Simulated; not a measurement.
# B2Na2P4K4, r2SCAN: a self-consistent calculation at fixed positions

Program: an electronic-structure code (development build), plane waves with its own PAW datasets. The cell is disordered. It was generated, and needn't be a real material.

## Input

Lengths are in Å, energies in eV and positions fractional. Keys for the starting density, mixing and convergence are left out.

```yaml
crystal:
  lattice:
    - [7.558019, 1.213323, 0.304418]
    - [-0.255214, 7.215464, -0.783462]
    - [0.873474, -0.041017, 6.778517]
  atoms:
    - { symbol: B, position: [0.094031, 0.20785, 0.775317] }
    - { symbol: Na, position: [0.590924, 0.714628, 0.352852] }
    - { symbol: Na, position: [0.100447, 0.605474, 0.717271] }
    - { symbol: P, position: [0.935326, 0.432646, 0.048424] }
    - { symbol: P, position: [0.546728, 0.192434, 0.420013] }
    - { symbol: K, position: [0.825226, 0.984352, 0.629659] }
    - { symbol: K, position: [0.151145, 0.232615, 0.332782] }
    - { symbol: B, position: [0.352112, 0.005519, 0.593575] }
    - { symbol: P, position: [0.695001, 0.945171, 0.0746] }
    - { symbol: P, position: [0.479477, 0.533215, 0.66907] }
    - { symbol: K, position: [0.169434, 0.721793, 0.20887] }
    - { symbol: K, position: [0.553308, 0.343214, 0.012673] }
kpoints:
  mp_grid: { grid: [3, 3, 3], shift: [0.0, 0.0, 0.5] }
magnetization:
  spin_polarized: false
scf:
  occupations: { method: fermi_dirac }
  lower_state_search: "off"
hamiltonian:
  pseudopotentials: { kind: paw }
  xc: r2scan
basis:
  ecutwfc: 500
```

## Result

- Free energy: -12489.0800 eV per cell, -1040.7567 eV per atom (its zero depends on the PAW datasets)
- Energy extrapolated to zero smearing: -12488.9618 eV per cell
- Valence electrons: 80
- k-points at the start of the run: 14
- Spin: not polarised

Electrons near each atom are the smooth valence density's integral over a sphere (radii in Å: B 1.15, Na 1.40, P 1.39, K 1.40). The spheres may overlap, only waves up to 11 Å⁻¹ are summed, and the values aren't ionic charges.

| Atom | Electrons |
|---|---|
| B 1 | 2.09 |
| Na 2 | 8.32 |
| Na 3 | 8.24 |
| P 4 | 4.16 |
| P 5 | 4.11 |
| K 6 | 7.86 |
| K 7 | 7.86 |
| B 8 | 2.07 |
| P 9 | 4.06 |
| P 10 | 4.08 |
| K 11 | 7.82 |
| K 12 | 7.89 |

Long-wave Fourier components of the smooth valence density, as its integral over the cell times exp(-iG·r), in electrons:

| h k l | d, Å | Re | Im |
|---|---|---|---|
| 1 0 0 | 7.481 | -1.25 | -1.04 |
| 0 1 0 | 7.141 | -4.73 | 1.24 |
| 0 0 1 | 6.675 | -5.53 | -4.99 |
| 1 1 0 | 5.571 | -0.07 | 10.3 |
| 1 0 1 | 5.500 | -0.71 | 9.64 |
| 0 1 -1 | 5.257 | -9.46 | -3.42 |
| 1 -1 0 | 4.837 | 0.73 | 7.28 |
| 1 0 -1 | 4.586 | 2.87 | -3.93 |
| 0 1 1 | 4.568 | -6.83 | -5.88 |
| 1 -1 1 | 4.382 | -9.02 | -12.0 |
| 1 1 1 | 4.332 | -6.93 | 8.30 |
| 1 1 -1 | 4.224 | 16.4 | 0.49 |
| 2 0 0 | 3.741 | 5.81 | -23.3 |
| 1 -1 -1 | 3.574 | -7.49 | -5.28 |

This state isn't known to be the ground state.
